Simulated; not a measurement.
# SnLiMgPd, HSE06: a self-consistent calculation at fixed positions

Program: an electronic-structure code (development build), plane waves with its own PAW datasets. The cell is strained, with displaced atoms. It was generated, and needn't be a real material.

## Input

Lengths are in Å, energies in eV and positions fractional. Keys for the starting density, mixing and convergence are left out.

```yaml
crystal:
  lattice:
    - [0.041743, 3.122801, 3.179338]
    - [3.172494, 0.038734, 3.182347]
    - [3.24234, 3.195655, -0.031112]
  atoms:
    - { symbol: Sn, position: [0.998153, 0.914409, 0.987833] }
    - { symbol: Li, position: [0.709747, 0.745489, 0.858232] }
    - { symbol: Mg, position: [0.566878, 0.445226, 0.441141] }
    - { symbol: Pd, position: [0.263775, 0.225753, 0.255395] }
kpoints:
  mp_grid: { grid: [3, 3, 3], shift: [0, 0, 0] }
magnetization:
  spin_polarized: false
scf:
  occupations: { method: fermi_dirac, width: 0.0331 }
hamiltonian:
  pseudopotentials: { kind: paw }
  xc: hse06
basis:
  ecutwfc: 420
```

## Result

The hybrid ran on the mesh above. Its free energy and density were then corrected to a 5×5×5 mesh, by adding the change that a PBE run showed between the two meshes.

- Free energy: -15133.5533 eV per cell, -3783.3883 eV per atom (its zero depends on the PAW datasets)
- Valence electrons: 45
- k-points at the start of the run: 14
- Spin: not polarised

Electrons near each atom are the smooth valence density's integral over a sphere (radii in Å: Sn 1.40, Li 1.40, Mg 1.40, Pd 1.40). The spheres may overlap, only waves up to 11 Å⁻¹ are summed, and the values aren't ionic charges.

| Atom | Electrons |
|---|---|
| Sn 1 | 12.51 |
| Li 2 | 3.30 |
| Mg 3 | 9.17 |
| Pd 4 | 17.58 |

Long-wave Fourier components of the smooth valence density, as the integral over the cell of the density times exp(-iG·r), in electrons:

| h k l | d, Å | Re | Im |
|---|---|---|---|
| 0 0 1 | 3.732 | 3.27 | -14.0 |
| 1 1 1 | 3.684 | -0.90 | 14.9 |
| 0 1 0 | 3.624 | 2.84 | -8.85 |
| 1 0 0 | 3.619 | 0.76 | -8.00 |
| 1 1 0 | 3.196 | 0.48 | 2.58 |
| 0 1 1 | 3.185 | -1.17 | 9.53 |
| 1 0 1 | 3.138 | 1.89 | 2.65 |
| 1 1 2 | 2.276 | 19.1 | 6.40 |
| 1 0 -1 | 2.266 | 20.0 | -3.97 |
| 0 1 -1 | 2.251 | 21.3 | 5.15 |
| 1 2 1 | 2.247 | 17.2 | 10.2 |
| 2 1 1 | 2.228 | 20.8 | 2.06 |
| 1 -1 0 | 2.197 | 19.1 | -8.74 |
| 0 1 2 | 1.944 | -0.75 | 4.90 |

This state isn't known to be the ground state.
